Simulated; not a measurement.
# NaCrS2, PBE +U: a self-consistent calculation at fixed positions

Program: an electronic-structure code (development build), plane waves with its own PAW datasets. The cell is strained, with displaced atoms. It was generated, and needn't be a real material.

## Input

Lengths are in Å, energies in eV and positions fractional. Keys for the starting density, mixing and convergence are left out.

```yaml
crystal:
  lattice:
    - [3.503822, 0.002232, -0.003406]
    - [-1.749978, 3.020841, 0.003071]
    - [-1.757449, 1.00907, 6.365601]
  atoms:
    - { symbol: Na, position: [0.522968, 0.505056, 0.484301] }
    - { symbol: Cr, position: [0.920125, 0.973192, 0.990556] }
    - { symbol: S, position: [0.217406, 0.596372, 0.817817] }
    - { symbol: S, position: [0.680016, 0.292048, 0.191263] }
kpoints:
  mp_grid: { grid: [6, 6, 3], shift: [0.0, 0.0, 0.5] }
magnetization:
  spin_polarized: true
scf:
  occupations: { method: fermi_dirac }
hamiltonian:
  pseudopotentials: { kind: paw }
  xc: pbe
  hubbard:
    projectors: all-electron-ortho-atomic
    sites: [{ species: Cr, l: d, u: 4.91, j: 0.48 }]
    double_counting: amf
basis:
  ecutwfc: 420
```

## Result

- Free energy: -6672.8958 eV per cell, -1668.2239 eV per atom (its zero depends on the PAW datasets)
- Energy extrapolated to zero smearing: -6672.8956 eV per cell
- Valence electrons: 35
- k-points at the start of the run: 56
- Spin: collinear
- Total spin moment of the cell: about 1.0 μB

Electrons near each atom are the smooth valence density's integral over a sphere (radii in Å: Na 1.40, Cr 1.40, S 1.32). The spheres may overlap, only waves up to 11 Å⁻¹ are summed, and the values aren't ionic charges. The spin moments are the program's own, from other spheres that don't overlap.

| Atom | Electrons | Spin moment, μB |
|---|---|---|
| Na 1 | 8.37 | 0.01 |
| Cr 2 | 13.85 | 0.63 |
| S 3 | 5.71 | 0.05 |
| S 4 | 5.55 | 0.06 |

Eigenvalues of the Hubbard occupation matrices (spin up; spin down):

- Cr 2 3d: 0.06 0.36 0.40 0.98 0.98; 0.10 0.11 0.33 0.52 0.99

Long-wave Fourier components of the smooth valence density, as the integral over the cell of the density times exp(-iG·r), in electrons:

| h k l | d, Å | Re | Im |
|---|---|---|---|
| 0 0 1 | 6.363 | 8.31 | -0.19 |
| 0 0 2 | 3.182 | 12.1 | 2.73 |
| 1 0 0 | 2.995 | 1.04 | 5.26 |
| 1 -1 -1 | 2.993 | 4.28 | 3.93 |
| 0 1 0 | 2.984 | -0.37 | 0.72 |
| 1 0 -1 | 2.892 | 10.0 | 0.64 |
| 1 -1 0 | 2.886 | 11.4 | 2.37 |
| 0 1 1 | 2.882 | 10.8 | 0.92 |
| 1 -1 -2 | 2.560 | 17.9 | 0.04 |
| 1 0 1 | 2.558 | 16.5 | 5.13 |
| 0 1 -1 | 2.552 | 16.3 | 0.87 |
| 1 0 -2 | 2.376 | -0.18 | 4.22 |
| 1 -1 1 | 2.371 | -1.58 | 3.27 |
| 0 1 2 | 2.371 | 1.15 | 1.07 |

This state isn't known to be the ground state.
